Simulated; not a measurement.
# Ir4Y2Si4, a composed functional: a self-consistent calculation at fixed positions

Program: an electronic-structure code (development build), plane waves with its own PAW datasets. The cell is a slab in vacuum. It was generated, and needn't be a real material.

## Input

Lengths are in Å, energies in eV and positions fractional. Keys for the starting density, mixing and convergence are left out.

```yaml
crystal:
  lattice:
    - [4.026353, 0.0, 0.0]
    - [0.01486, 4.1653, 0.0]
    - [0.0, 0.0, 25.81423027]
  atoms:
    - { symbol: Ir, position: [0.693048, 0.197303, 0.52843148] }
    - { symbol: Ir, position: [0.171315, 0.69807, 0.52584972] }
    - { symbol: Ir, position: [0.263015, 0.183926, 0.3744899] }
    - { symbol: Ir, position: [0.666058, 0.604046, 0.67072425] }
    - { symbol: "Y", position: [0.126181, 0.107817, 0.62584583] }
    - { symbol: "Y", position: [0.699458, 0.688059, 0.4194992] }
    - { symbol: Si, position: [0.750823, 0.22274, 0.32927575] }
    - { symbol: Si, position: [0.226574, 0.730804, 0.33700071] }
    - { symbol: Si, position: [0.211082, 0.173578, 0.47261634] }
    - { symbol: Si, position: [0.695471, 0.643306, 0.57249295] }
kpoints:
  mp_grid: { grid: [5, 4, 1], shift: [0.5, 0.0, 0.0] }
magnetization:
  spin_polarized: false
scf:
  occupations: { method: fermi_dirac }
  lower_state_search: "off"
hamiltonian:
  pseudopotentials: { kind: paw }
  xc: { exchange: rpw86, correlation: pbe }
efield:
  axis: 3
  dipole_correction: true
basis:
  ecutwfc: 420
```

## Result

- Free energy: -58416.9272 eV per cell, -5841.6927 eV per atom (its zero depends on the PAW datasets)
- Energy extrapolated to zero smearing: -58416.8106 eV per cell
- Valence electrons: 106
- k-points at the start of the run: 11
- Spin: not polarised

Electrons near each atom are the smooth valence density's integral over a sphere (radii in Å: Ir 1.40, Y 1.40, Si 1.40). The spheres may overlap, only waves up to 11 Å⁻¹ are summed, and the values aren't ionic charges.

| Atom | Electrons |
|---|---|
| Ir 1 | 16.25 |
| Ir 2 | 16.21 |
| Ir 3 | 16.55 |
| Ir 4 | 15.74 |
| Y 5 | 8.81 |
| Y 6 | 8.93 |
| Si 7 | 3.53 |
| Si 8 | 3.80 |
| Si 9 | 3.78 |
| Si 10 | 4.33 |

Long-wave Fourier components of the smooth valence density, as its integral over the cell times exp(-iG·r), in electrons:

| h k l | d, Å | Re | Im |
|---|---|---|---|
| 0 0 1 | 25.814 | -81.6 | 5.28 |
| 0 0 2 | 12.907 | 29.5 | -5.23 |
| 0 0 3 | 8.605 | 9.16 | 1.95 |
| 0 0 4 | 6.454 | -12.3 | -3.32 |
| 0 0 5 | 5.163 | -7.33 | 13.8 |
| 0 0 6 | 4.302 | 22.8 | -27.9 |
| 0 1 0 | 4.165 | -2.33 | -1.92 |
| 0 1 1 | 4.112 | -9.74 | -5.97 |
| 0 1 -1 | 4.112 | 9.44 | 10.1 |
| 1 0 0 | 4.026 | -2.93 | 0.76 |
| 1 0 1 | 3.978 | -12.3 | 0.16 |
| 1 0 -1 | 3.978 | 13.6 | 1.61 |
| 0 1 2 | 3.964 | 13.3 | 6.00 |
| 0 1 -2 | 3.964 | -5.49 | -7.97 |

This state isn't known to be the ground state.
